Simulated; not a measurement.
# PtF6Zn, a composed functional: a self-consistent calculation at fixed positions

Program: an electronic-structure code (development build), plane waves with its own PAW datasets. The cell is strained, with displaced atoms. It was generated, and needn't be a real material.

## Input

Lengths are in Å, energies in eV and positions fractional. Keys for the starting density, mixing and convergence are left out.

```yaml
crystal:
  lattice:
    - [2.449171, 4.246607, -0.004295]
    - [-2.505551, 4.279159, -0.004153]
    - [0.018662, -2.846433, 4.68631]
  atoms:
    - { symbol: Pt, position: [0.994979, 0.021224, 0.021873] }
    - { symbol: F, position: [0.246599, 0.670108, 0.73889] }
    - { symbol: F, position: [0.855514, 0.243137, 0.743249] }
    - { symbol: F, position: [0.619604, 0.87523, 0.738128] }
    - { symbol: F, position: [0.716257, 0.368662, 0.246664] }
    - { symbol: F, position: [0.149859, 0.766934, 0.278042] }
    - { symbol: F, position: [0.302721, 0.174019, 0.232355] }
    - { symbol: Zn, position: [0.467775, 0.506815, 0.512034] }
kpoints:
  mp_grid: { grid: [5, 5, 4], shift: [0.0, 0.0, 0.5] }
magnetization:
  spin_polarized: false
scf:
  occupations: { method: fermi_dirac, width: 0.0773 }
  lower_state_search: "off"
hamiltonian:
  pseudopotentials: { kind: paw }
  xc: { exchange: { pbe: 0.89, b88: 0.11 }, correlation: pbe }
basis:
  ecutwfc: 420
```

## Result

- Free energy: -20693.2708 eV per cell, -2586.6588 eV per atom (its zero depends on the PAW datasets)
- Energy extrapolated to zero smearing: -20693.2708 eV per cell
- Valence electrons: 72
- k-points at the start of the run: 50
- Spin: not polarised

Electrons near each atom are the smooth valence density's integral over a sphere (radii in Å: Pt 1.40, F 0.96, Zn 1.40). The spheres may overlap, only waves up to 11 Å⁻¹ are summed, and the values aren't ionic charges.

| Atom | Electrons |
|---|---|
| Pt 1 | 17.90 |
| F 2 | 6.83 |
| F 3 | 6.73 |
| F 4 | 6.73 |
| F 5 | 6.76 |
| F 6 | 6.77 |
| F 7 | 6.95 |
| Zn 8 | 12.90 |

Long-wave Fourier components of the smooth valence density, as the integral over the cell of the density times exp(-iG·r), in electrons:

| h k l | d, Å | Re | Im |
|---|---|---|---|
| 0 0 1 | 4.684 | 2.51 | -0.97 |
| 0 1 0 | 4.118 | 4.51 | -1.55 |
| 1 1 -1 | 4.081 | 2.51 | -2.13 |
| 1 0 0 | 4.075 | 3.51 | -3.33 |
| 0 1 -1 | 3.674 | 28.6 | -4.11 |
| 1 0 -1 | 3.644 | 27.3 | 5.66 |
| 1 1 0 | 3.641 | 29.5 | -1.36 |
| 0 1 1 | 2.721 | 10.8 | -3.41 |
| 1 1 -2 | 2.713 | 11.0 | 3.38 |
| 1 0 1 | 2.708 | 10.4 | -0.54 |
| 1 2 -1 | 2.479 | 4.71 | 1.19 |
| 1 -1 0 | 2.477 | 4.75 | 2.77 |
| 2 1 -1 | 2.451 | 0.89 | 1.24 |
| 0 1 -2 | 2.355 | 2.24 | 1.17 |

This state isn't known to be the ground state.
